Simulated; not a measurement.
# Rh3BLuBr2N2Hf2, r2SCAN: a self-consistent calculation at fixed positions

Program: an electronic-structure code (development build), plane waves with its own PAW datasets. The cell is a stack of two films. It was generated, and needn't be a real material.

## Input

Lengths are in Å, energies in eV and positions fractional. Keys for the starting density, mixing and convergence are left out.

```yaml
crystal:
  lattice:
    - [4.010168, -0.000828, 0.000674]
    - [-0.000772, 3.740115, 0.00328]
    - [0.002183, 0.011388, 12.987361]
  atoms:
    - { symbol: Rh, position: [0.30041, 0.985626, 0.256474] }
    - { symbol: Rh, position: [0.297729, 0.464178, 0.096758] }
    - { symbol: Rh, position: [0.793272, 0.471534, 0.250576] }
    - { symbol: B, position: [0.302941, 0.514828, 0.241028] }
    - { symbol: Lu, position: [0.826004, 0.965927, 0.090722] }
    - { symbol: Br, position: [0.223628, 0.49177, 0.445585] }
    - { symbol: Br, position: [0.731119, 0.053323, 0.613424] }
    - { symbol: "N", position: [0.224526, 0.516254, 0.802534] }
    - { symbol: "N", position: [0.706147, 0.042198, 0.852784] }
    - { symbol: Hf, position: [0.231465, 0.084795, 0.892229] }
    - { symbol: Hf, position: [0.692731, 0.4957, 0.763596] }
kpoints:
  mp_grid: { grid: [5, 5, 2], shift: [0.5, 0.0, 0.5] }
magnetization:
  spin_polarized: false
scf:
  occupations: { method: methfessel_paxton, width: 0.02 }
  lower_state_search: "off"
hamiltonian:
  pseudopotentials: { kind: paw }
  xc: r2scan
basis:
  ecutwfc: 500
```

## Result

- Free energy: -71975.5605 eV per cell, -6543.2328 eV per atom (its zero depends on the PAW datasets)
- Energy extrapolated to zero smearing: -71975.5605 eV per cell
- Valence electrons: 155
- k-points at the start of the run: 25
- Spin: not polarised

Electrons near each atom are the smooth valence density's integral over a sphere (radii in Å: Rh 1.40, B 1.15, Lu 1.40, Br 1.40, N 1.02, Hf 1.40). The spheres may overlap, only waves up to 11 Å⁻¹ are summed, and the values aren't ionic charges.

| Atom | Electrons |
|---|---|
| Rh 1 | 16.84 |
| Rh 2 | 16.72 |
| Rh 3 | 16.64 |
| B 4 | 4.24 |
| Lu 5 | 23.12 |
| Br 6 | 5.95 |
| Br 7 | 6.18 |
| N 8 | 5.19 |
| N 9 | 5.15 |
| Hf 10 | 24.44 |
| Hf 11 | 24.41 |

Long-wave Fourier components of the smooth valence density, as its integral over the cell times exp(-iG·r), in electrons:

| h k l | d, Å | Re | Im |
|---|---|---|---|
| 0 0 1 | 12.987 | 48.5 | -6.81 |
| 0 0 2 | 6.494 | -35.7 | -1.78 |
| 0 0 3 | 4.329 | -27.0 | -6.87 |
| 1 0 0 | 4.010 | -0.97 | 2.17 |
| 1 0 1 | 3.832 | -3.52 | -15.1 |
| 1 0 -1 | 3.831 | 13.6 | 0.67 |
| 0 1 0 | 3.740 | 1.94 | -12.4 |
| 0 1 1 | 3.596 | 25.9 | -13.4 |
| 0 1 -1 | 3.592 | 10.5 | 1.39 |
| 1 0 2 | 3.413 | 35.0 | -20.9 |
| 1 0 -2 | 3.412 | -14.0 | -13.8 |
| 0 0 4 | 3.247 | -0.30 | -24.2 |
| 0 1 2 | 3.243 | 35.9 | 3.44 |
| 0 1 -2 | 3.239 | 16.1 | -4.00 |

This state isn't known to be the ground state.
